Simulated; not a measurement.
# NbRu, PBE: a self-consistent calculation at fixed positions

Program: an electronic-structure code (development build), plane waves with its own PAW datasets. The cell matches entry 1538200 of the Crystallography Open Database, at 1.022 times its volume per atom.

## Input

Lengths are in Å, energies in eV and positions fractional. Keys for the starting density, mixing and convergence are left out.

```yaml
crystal:
  lattice:
    - [3.021405, 0.0, 0.0]
    - [0.0, 3.021405, 0.0]
    - [0.0, 0.0, 3.404116]
  atoms:
    - { symbol: Nb, position: [0.0, 0.0, 0.0] }
    - { symbol: Ru, position: [0.5, 0.5, 0.5] }
kpoints:
  mp_grid: { grid: [6, 6, 5], shift: [0.0, 0.0, 0.0] }
magnetization:
  spin_polarized: false
scf:
  occupations: { method: fermi_dirac, width: 0.0433 }
  lower_state_search: "off"
hamiltonian:
  pseudopotentials: { kind: paw }
  xc: pbe
basis:
  ecutwfc: 420
```

## Result

- Free energy: -10431.2974 eV per cell, -5215.6487 eV per atom (its zero depends on the PAW datasets)
- Energy extrapolated to zero smearing: -10431.2849 eV per cell
- Valence electrons: 29
- k-points at the start of the run: 30
- Spin: not polarised

Electrons near each atom are the smooth valence density's integral over a sphere (radii in Å: Nb 1.40, Ru 1.40). The spheres may overlap, only waves up to 11 Å⁻¹ are summed, and the values aren't ionic charges.

| Atom | Electrons |
|---|---|
| Nb 1 | 11.53 |
| Ru 2 | 15.39 |

Long-wave Fourier components of the smooth valence density, as its integral over the cell times exp(-iG·r), in electrons:

| h k l | d, Å | Re | Im |
|---|---|---|---|
| 0 0 1 | 3.404 | -3.02 | 0.00 |
| 0 1 0 | 3.021 | -2.91 | 0.00 |
| 1 0 0 | 3.021 | -2.91 | 0.00 |
| 0 1 1 | 2.260 | 11.5 | 0.00 |
| 0 1 -1 | 2.260 | 11.5 | 0.00 |
| 1 0 1 | 2.260 | 11.5 | 0.00 |
| 1 0 -1 | 2.260 | 11.5 | 0.00 |
| 1 1 0 | 2.136 | 10.5 | 0.00 |
| 1 -1 0 | 2.136 | 10.5 | 0.00 |
| 1 1 1 | 1.810 | -1.76 | 0.00 |
| 1 1 -1 | 1.810 | -1.76 | 0.00 |
| 1 -1 1 | 1.810 | -1.76 | 0.00 |
| 1 -1 -1 | 1.810 | -1.76 | 0.00 |
| 0 0 2 | 1.702 | 6.73 | 0.00 |

This state isn't known to be the ground state.
